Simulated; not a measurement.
# Cs2, r2SCAN: a self-consistent calculation at fixed positions

Program: an electronic-structure code (development build), plane waves with its own PAW datasets. The cell is a known structure type with other elements put in, at an estimated volume. It was generated, and needn't be a real material.

## Input

Lengths are in Å, energies in eV and positions fractional. Keys for the starting density, mixing and convergence are left out.

```yaml
crystal:
  lattice:
    - [3.985147, 0.0, 0.0]
    - [-1.992574, 3.451244, 0.0]
    - [0.0, 0.0, 6.349807]
  atoms:
    - { symbol: Cs, position: [0.33333, 0.66667, 0.25] }
    - { symbol: Cs, position: [0.66666, 0.33333, 0.75] }
kpoints:
  mp_grid: { grid: [5, 5, 3], shift: [0.0, 0.0, 0.0] }
magnetization:
  spin_polarized: false
scf:
  occupations: { method: fermi_dirac, width: 0.0659 }
  lower_state_search: "off"
hamiltonian:
  pseudopotentials: { kind: paw }
  xc: r2scan
basis:
  ecutwfc: 500
```

## Result

- Free energy: -11370.1855 eV per cell, -5685.0928 eV per atom (its zero depends on the PAW datasets)
- Energy extrapolated to zero smearing: -11370.1730 eV per cell
- Valence electrons: 18
- k-points at the start of the run: 10
- Spin: not polarised

Electrons near each atom are the smooth valence density's integral over a sphere (radii in Å: Cs 1.40). The spheres may overlap, only waves up to 11 Å⁻¹ are summed, and the values aren't ionic charges.

| Atom | Electrons |
|---|---|
| Cs 1 | 6.72 |
| Cs 2 | 6.72 |

Long-wave Fourier components of the smooth valence density, as its integral over the cell times exp(-iG·r), in electrons:

| h k l | d, Å | Re | Im |
|---|---|---|---|
| 0 1 0 | 3.451 | -3.64 | 0.00 |
| 1 0 0 | 3.451 | -3.64 | 0.00 |
| 1 -1 0 | 3.451 | -3.64 | 0.00 |
| 0 0 2 | 3.175 | -6.45 | 0.00 |
| 0 1 1 | 3.032 | 5.21 | 0.00 |
| 0 1 -1 | 3.032 | -5.21 | 0.00 |
| 1 0 1 | 3.032 | -5.21 | 0.00 |
| 1 0 -1 | 3.032 | 5.21 | 0.00 |
| 1 -1 1 | 3.032 | 5.21 | 0.00 |
| 1 -1 -1 | 3.032 | -5.21 | 0.00 |
| 0 1 2 | 2.337 | 1.49 | 0.00 |
| 0 1 -2 | 2.337 | 1.49 | 0.00 |
| 1 0 2 | 2.337 | 1.49 | 0.00 |
| 1 0 -2 | 2.337 | 1.49 | 0.00 |

This state isn't known to be the ground state.
